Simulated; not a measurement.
# CdSnNa2S4, r2SCAN: a self-consistent calculation at fixed positions

Program: an electronic-structure code (development build), plane waves with its own PAW datasets. The cell is strained, with displaced atoms. It was generated, and needn't be a real material.

## Input

Lengths are in Å, energies in eV and positions fractional. Keys for the starting density, mixing and convergence are left out.

```yaml
crystal:
  lattice:
    - [4.569691, 4.63928, -0.000545]
    - [4.567552, -4.637172, -0.001538]
    - [4.57666, 0.000563, -4.604083]
  atoms:
    - { symbol: Cd, position: [0.036986, 0.986474, 0.535282] }
    - { symbol: Sn, position: [0.240589, 0.725906, 0.013254] }
    - { symbol: Na, position: [0.849193, 0.211253, 0.970591] }
    - { symbol: Na, position: [0.583431, 0.462628, 0.47746] }
    - { symbol: S, position: [0.616398, 0.834982, 0.004139] }
    - { symbol: S, position: [0.160377, 0.405488, 0.028399] }
    - { symbol: S, position: [0.289445, 0.087852, 0.586299] }
    - { symbol: S, position: [0.89199, 0.671526, 0.457937] }
kpoints:
  mp_grid: { grid: [4, 4, 4], shift: [0.0, 0.0, 0.0] }
magnetization:
  spin_polarized: false
scf:
  occupations: { method: tetrahedron }
  lower_state_search: "off"
hamiltonian:
  pseudopotentials: { kind: paw }
  xc: r2scan
basis:
  ecutwfc: 500
```

## Result

- Free energy: -20911.8484 eV per cell, -2613.9810 eV per atom (its zero depends on the PAW datasets)
- Valence electrons: 76
- k-points at the start of the run: 36
- Spin: not polarised

Electrons near each atom are the smooth valence density's integral over a sphere (radii in Å: Cd 1.40, Sn 1.40, Na 1.40, S 1.32). The spheres may overlap, only waves up to 11 Å⁻¹ are summed, and the values aren't ionic charges.

| Atom | Electrons |
|---|---|
| Cd 1 | 19.17 |
| Sn 2 | 12.56 |
| Na 3 | 8.23 |
| Na 4 | 8.46 |
| S 5 | 5.35 |
| S 6 | 5.63 |
| S 7 | 5.85 |
| S 8 | 5.38 |

Long-wave Fourier components of the smooth valence density, as the integral over the cell of the density times exp(-iG·r), in electrons:

| h k l | d, Å | Re | Im |
|---|---|---|---|
| 1 0 1 | 5.319 | -6.21 | -1.11 |
| 0 1 1 | 5.318 | -7.90 | 12.2 |
| 1 0 0 | 5.313 | 16.7 | -7.29 |
| 0 1 0 | 5.310 | 9.94 | 6.30 |
| 1 -1 0 | 4.638 | 8.82 | -3.44 |
| 0 0 1 | 4.603 | -4.94 | 3.28 |
| 1 1 1 | 4.569 | -4.23 | 8.58 |
| 1 -1 -1 | 3.268 | -32.4 | 24.0 |
| 1 -1 1 | 3.267 | -30.9 | 28.8 |
| 2 0 1 | 3.256 | -26.9 | 8.77 |
| 0 2 1 | 3.254 | -32.0 | 1.90 |
| 1 1 2 | 3.246 | 22.9 | -5.69 |
| 1 1 0 | 3.239 | 24.6 | -5.41 |
| 2 -1 1 | 2.792 | -11.5 | 8.26 |

This state isn't known to be the ground state.
